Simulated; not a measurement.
# K3Pd3Sr2, r2SCAN +U: a self-consistent calculation at fixed positions

Program: an electronic-structure code (development build), plane waves with its own PAW datasets. The cell is a known structure type with other elements put in, at an estimated volume. It was generated, and needn't be a real material.

## Input

Lengths are in Å, energies in eV and positions fractional. Keys for the starting density, mixing and convergence are left out.

```yaml
crystal:
  lattice:
    - [6.09805435, 0.0, 0.0]
    - [-3.04902767, 5.28107483, 0.0]
    - [-3.04902767, 1.76035795, 7.05765679]
  atoms:
    - { symbol: K, position: [0.5, 0.5, 0.5] }
    - { symbol: Pd, position: [0.5, 0.0, 0.0] }
    - { symbol: Pd, position: [0.0, 0.5, 0.0] }
    - { symbol: Pd, position: [0.5, 0.5, 0.0] }
    - { symbol: Sr, position: [0.2423, 0.7577, 0.7269] }
    - { symbol: Sr, position: [0.7577, 0.2423, 0.2731] }
    - { symbol: K, position: [0.0807, 0.9193, 0.2421] }
    - { symbol: K, position: [0.9193, 0.0807, 0.7579] }
kpoints:
  mp_grid: { grid: [4, 4, 3], shift: [0.5, 0.5, 0.5] }
magnetization:
  spin_polarized: false
scf:
  occupations: { method: fermi_dirac }
  lower_state_search: "off"
hamiltonian:
  pseudopotentials: { kind: paw }
  xc: r2scan
  hubbard:
    projectors: all-electron-ortho-atomic
    sites: [{ species: Pd, l: d, u_eff: 1.92 }]
basis:
  ecutwfc: 500
```

## Result

- Free energy: -32692.3281 eV per cell, -4086.5410 eV per atom (its zero depends on the PAW datasets)
- Energy extrapolated to zero smearing: -32692.2509 eV per cell
- Valence electrons: 101
- k-points at the start of the run: 16
- Spin: not polarised

Electrons near each atom are the smooth valence density's integral over a sphere (radii in Å: K 1.40, Pd 1.40, Sr 1.40). The spheres may overlap, only waves up to 11 Å⁻¹ are summed, and the values aren't ionic charges.

| Atom | Electrons |
|---|---|
| K 1 | 7.86 |
| Pd 2 | 17.33 |
| Pd 3 | 17.33 |
| Pd 4 | 17.33 |
| Sr 5 | 8.31 |
| Sr 6 | 8.31 |
| K 7 | 7.89 |
| K 8 | 7.89 |

Eigenvalues of the Hubbard occupation matrices (for one spin):

- Pd 2 4d: 0.96 0.97 0.98 0.99 0.99
- Pd 3 4d: 0.96 0.97 0.98 0.99 0.99
- Pd 4 4d: 0.96 0.97 0.98 0.99 0.99

Long-wave Fourier components of the smooth valence density, as its integral over the cell times exp(-iG·r), in electrons:

| h k l | d, Å | Re | Im |
|---|---|---|---|
| 0 0 1 | 7.058 | 40.7 | 0.00 |
| 0 1 0 | 5.124 | -9.62 | 0.00 |
| 1 0 0 | 5.124 | -9.62 | 0.00 |
| 1 -1 -1 | 5.124 | -9.63 | 0.00 |
| 0 1 1 | 4.726 | -14.8 | 0.00 |
| 1 0 -1 | 4.726 | -14.8 | 0.00 |
| 1 -1 0 | 4.726 | -14.8 | 0.00 |
| 0 1 -1 | 3.739 | -1.66 | 0.00 |
| 1 -1 -2 | 3.739 | -1.68 | 0.00 |
| 1 0 1 | 3.739 | -1.66 | 0.00 |
| 0 0 2 | 3.529 | 23.3 | 0.00 |
| 1 -1 1 | 3.304 | -24.4 | 0.00 |
| 0 1 2 | 3.304 | -24.4 | 0.00 |
| 1 0 -2 | 3.304 | -24.4 | 0.00 |

This state isn't known to be the ground state.
